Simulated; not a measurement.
# In2S2Ni2, PBE +U with spin-orbit coupling: a self-consistent calculation at fixed positions

Program: an electronic-structure code (development build), plane waves with its own PAW datasets. The cell is a known structure type with other elements put in, at an estimated volume. It was generated, and needn't be a real material.

## Input

Lengths are in Å, energies in eV and positions fractional. Keys for the starting density, mixing and convergence are left out.

```yaml
crystal:
  lattice:
    - [3.668189, 0.0, 0.0]
    - [0.0, 3.668189, 0.0]
    - [0.0, 0.0, 8.338671]
  atoms:
    - { symbol: In, position: [0.0, 0.0, 0.0] }
    - { symbol: In, position: [0.5, 0.5, 0.0] }
    - { symbol: S, position: [0.0, 0.5, 0.622] }
    - { symbol: S, position: [0.5, 0.0, 0.378] }
    - { symbol: Ni, position: [0.0, 0.5, 0.271], spin: 2, spin_axis: [1.0, 0.0, 0.0] }
    - { symbol: Ni, position: [0.5, 0.0, 0.729], spin: 2, spin_axis: [1.0, 0.0, 0.0] }
kpoints:
  mp_grid: { grid: [5, 5, 2], shift: [0.0, 0.0, 0.0] }
magnetization:
  noncollinear: true
  spin_orbit: true
scf:
  occupations: { method: fermi_dirac }
hamiltonian:
  pseudopotentials: { kind: paw_fr }
  xc: pbe
  hubbard:
    projectors: all-electron-ortho-atomic
    sites: [{ species: Ni, l: d, u_eff: 5.26 }]
basis:
  ecutwfc: 420
```

## Result

- Free energy: -24676.8209 eV per cell, -4112.8035 eV per atom (its zero depends on the PAW datasets)
- Energy extrapolated to zero smearing: -24676.7734 eV per cell
- Valence electrons: 74
- k-points at the start of the run: 18
- Spin: spinor wavefunctions
- Total spin moment of the cell: about (1.4, 0.0, 0.0) μB

Electrons near each atom are the smooth valence density's integral over a sphere (radii in Å: In 1.40, S 1.32, Ni 1.38). The spheres may overlap, only waves up to 11 Å⁻¹ are summed, and the values aren't ionic charges. The spin moments are the program's own, under a smooth weight round each atom that overlaps its neighbours', so an atom can show some of a neighbour's spin and they needn't add up to the total.

| Atom | Electrons | Spin moment (x, y, z), μB |
|---|---|---|
| In 1 | 11.76 | 0.01, 0.00, 0.00 |
| In 2 | 11.76 | 0.01, 0.00, 0.00 |
| S 3 | 5.00 | -0.14, 0.00, 0.00 |
| S 4 | 5.00 | -0.14, 0.00, 0.00 |
| Ni 5 | 17.11 | 0.88, 0.00, 0.00 |
| Ni 6 | 17.11 | 0.88, 0.00, 0.00 |

Eigenvalues of the Hubbard occupation matrices (spin and orbital together):

- Ni 5 3d: 0.08 0.94 0.94 0.96 0.96 0.96 0.98 0.98 0.99 0.99
- Ni 6 3d: 0.08 0.94 0.94 0.96 0.96 0.96 0.98 0.98 0.99 0.99

Long-wave Fourier components of the smooth valence density, as its integral over the cell times exp(-iG·r), in electrons:

| h k l | d, Å | Re | Im |
|---|---|---|---|
| 0 0 1 | 8.339 | 11.4 | 0.00 |
| 0 0 2 | 4.169 | -10.4 | 0.00 |
| 0 1 1 | 3.358 | 0.00 | 24.0 |
| 0 1 -1 | 3.358 | 0.00 | -24.0 |
| 1 0 1 | 3.358 | 0.00 | -24.0 |
| 1 0 -1 | 3.358 | 0.00 | 24.0 |
| 0 0 3 | 2.780 | 27.0 | 0.00 |
| 0 1 2 | 2.754 | 0.00 | -2.34 |
| 0 1 -2 | 2.754 | 0.00 | 2.34 |
| 1 0 2 | 2.754 | 0.00 | 2.34 |
| 1 0 -2 | 2.754 | 0.00 | -2.34 |
| 1 1 0 | 2.594 | -16.0 | 0.00 |
| 1 -1 0 | 2.594 | -16.0 | 0.00 |
| 1 1 1 | 2.477 | 17.9 | 0.00 |

This state isn't known to be the ground state.
